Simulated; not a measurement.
# Be2Li2P2, a composed functional: a self-consistent calculation at fixed positions

Program: an electronic-structure code (development build), plane waves with its own PAW datasets. The cell is strained, with displaced atoms. It was generated, and needn't be a real material.

## Input

Lengths are in Å, energies in eV and positions fractional. Keys for the starting density, mixing and convergence are left out.

```yaml
crystal:
  lattice:
    - [3.534347, -0.002016, 0.006141]
    - [-0.002016, 3.540587, -0.017952]
    - [0.010241, -0.029938, 5.884313]
  atoms:
    - { symbol: Be, position: [0.987005, 0.987024, 0.010671] }
    - { symbol: Be, position: [0.527525, 0.486262, 0.99935] }
    - { symbol: Li, position: [0.483016, 0.994605, 0.658422] }
    - { symbol: Li, position: [0.009678, 0.4825, 0.330879] }
    - { symbol: P, position: [0.474978, 0.993867, 0.2347] }
    - { symbol: P, position: [0.004443, 0.472401, 0.788475] }
kpoints:
  mp_grid: { grid: [5, 5, 3], shift: [0.0, 0.0, 0.5] }
magnetization:
  spin_polarized: false
scf:
  occupations: { method: fermi_dirac, width: 0.0462 }
  lower_state_search: "off"
hamiltonian:
  pseudopotentials: { kind: paw }
  xc:
    exchange: { pbe: { weight: 1.0, kappa: 0.943, mu: 0.2743 } }
    correlation: lda
basis:
  ecutwfc: 420
```

## Result

- Free energy: -2179.6190 eV per cell, -363.2698 eV per atom (its zero depends on the PAW datasets)
- Energy extrapolated to zero smearing: -2179.6190 eV per cell
- Valence electrons: 20
- k-points at the start of the run: 38
- Spin: not polarised

Electrons near each atom are the smooth valence density's integral over a sphere (radii in Å: Be 1.31, Li 1.40, P 1.39). The spheres may overlap, only waves up to 11 Å⁻¹ are summed, and the values aren't ionic charges.

| Atom | Electrons |
|---|---|
| Be 1 | 2.37 |
| Be 2 | 2.37 |
| Li 3 | 2.86 |
| Li 4 | 2.90 |
| P 5 | 4.91 |
| P 6 | 4.95 |

Long-wave Fourier components of the smooth valence density, as the integral over the cell of the density times exp(-iG·r), in electrons:

| h k l | d, Å | Re | Im |
|---|---|---|---|
| 0 0 1 | 5.884 | 1.64 | -0.29 |
| 0 1 0 | 3.540 | 0.04 | -0.53 |
| 1 0 0 | 3.534 | 0.05 | -0.60 |
| 0 1 -1 | 3.047 | -0.59 | 0.74 |
| 1 0 1 | 3.034 | 0.22 | 0.92 |
| 1 0 -1 | 3.025 | 0.61 | -0.35 |
| 0 1 1 | 3.020 | -0.22 | -0.71 |
| 0 0 2 | 2.942 | -4.01 | 0.32 |
| 1 -1 0 | 2.503 | -4.97 | 0.15 |
| 1 1 0 | 2.500 | -4.96 | -0.71 |
| 1 -1 1 | 2.311 | 1.95 | -0.06 |
| 1 1 -1 | 2.305 | 1.79 | 0.06 |
| 1 1 1 | 2.297 | 1.95 | 0.18 |
| 1 -1 -1 | 2.295 | 1.77 | -0.16 |

This state isn't known to be the ground state.
